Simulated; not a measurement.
# ErNa5, PBE0: a self-consistent calculation at fixed positions

Program: an electronic-structure code (development build), plane waves with its own PAW datasets. The cell is a known structure type with other elements put in, at an estimated volume. It was generated, and needn't be a real material.

## Input

Lengths are in Å, energies in eV and positions fractional. Keys for the starting density, mixing and convergence are left out.

```yaml
crystal:
  lattice:
    - [2.823813, 4.890986, 0.0]
    - [-2.823813, 4.890986, 0.0]
    - [0.0, 0.0, 4.761545]
  atoms:
    - { symbol: Er, position: [0.0, 0.0, 0.0] }
    - { symbol: Na, position: [0.3333, 0.3334, 0.0] }
    - { symbol: Na, position: [0.6666, 0.6667, 0.0] }
    - { symbol: Na, position: [0.5, 0.5, 0.5] }
    - { symbol: Na, position: [0.5, 0.0, 0.5] }
    - { symbol: Na, position: [0.0, 0.5, 0.5] }
kpoints:
  mp_grid: { grid: [2, 2, 2], shift: [0, 0, 0] }
magnetization:
  spin_polarized: false
scf:
  occupations: { method: fermi_dirac }
hamiltonian:
  pseudopotentials: { kind: paw }
  xc: pbe0
basis:
  ecutwfc: 420
```

## Result

The hybrid ran on the mesh above. Its free energy and density were then corrected to a 4×4×4 mesh, by adding the change that a PBE run showed between the two meshes.

- Free energy: -19511.7615 eV per cell, -3251.9602 eV per atom (its zero depends on the PAW datasets)
- Valence electrons: 67
- k-points at the start of the run: 6
- Spin: not polarised

Electrons near each atom are the smooth valence density's integral over a sphere (radii in Å: Er 1.40, Na 1.40). The spheres may overlap, only waves up to 11 Å⁻¹ are summed, and the values aren't ionic charges.

| Atom | Electrons |
|---|---|
| Er 1 | 20.01 |
| Na 2 | 8.54 |
| Na 3 | 8.54 |
| Na 4 | 8.49 |
| Na 5 | 8.49 |
| Na 6 | 8.49 |

Long-wave Fourier components of the smooth valence density, as its integral over the cell times exp(-iG·r), in electrons:

| h k l | d, Å | Re | Im |
|---|---|---|---|
| 0 1 0 | 4.891 | 2.75 | 0.00 |
| 1 0 0 | 4.891 | 2.75 | 0.00 |
| 1 1 0 | 4.891 | 2.75 | 0.00 |
| 0 0 1 | 4.761 | 10.5 | 0.00 |
| 0 1 1 | 3.412 | 15.6 | 0.00 |
| 0 1 -1 | 3.412 | 15.6 | 0.00 |
| 1 0 1 | 3.412 | 15.6 | 0.00 |
| 1 0 -1 | 3.412 | 15.6 | 0.00 |
| 1 1 1 | 3.412 | 15.7 | 0.00 |
| 1 1 -1 | 3.412 | 15.7 | 0.00 |
| 1 -1 0 | 2.824 | 20.6 | 0.01 |
| 1 2 0 | 2.824 | 20.5 | 0.00 |
| 2 1 0 | 2.824 | 20.5 | 0.00 |
| 0 2 0 | 2.446 | 24.8 | 0.00 |

A later search on this cell and these settings reached a lower state, so the state above isn't the ground state.
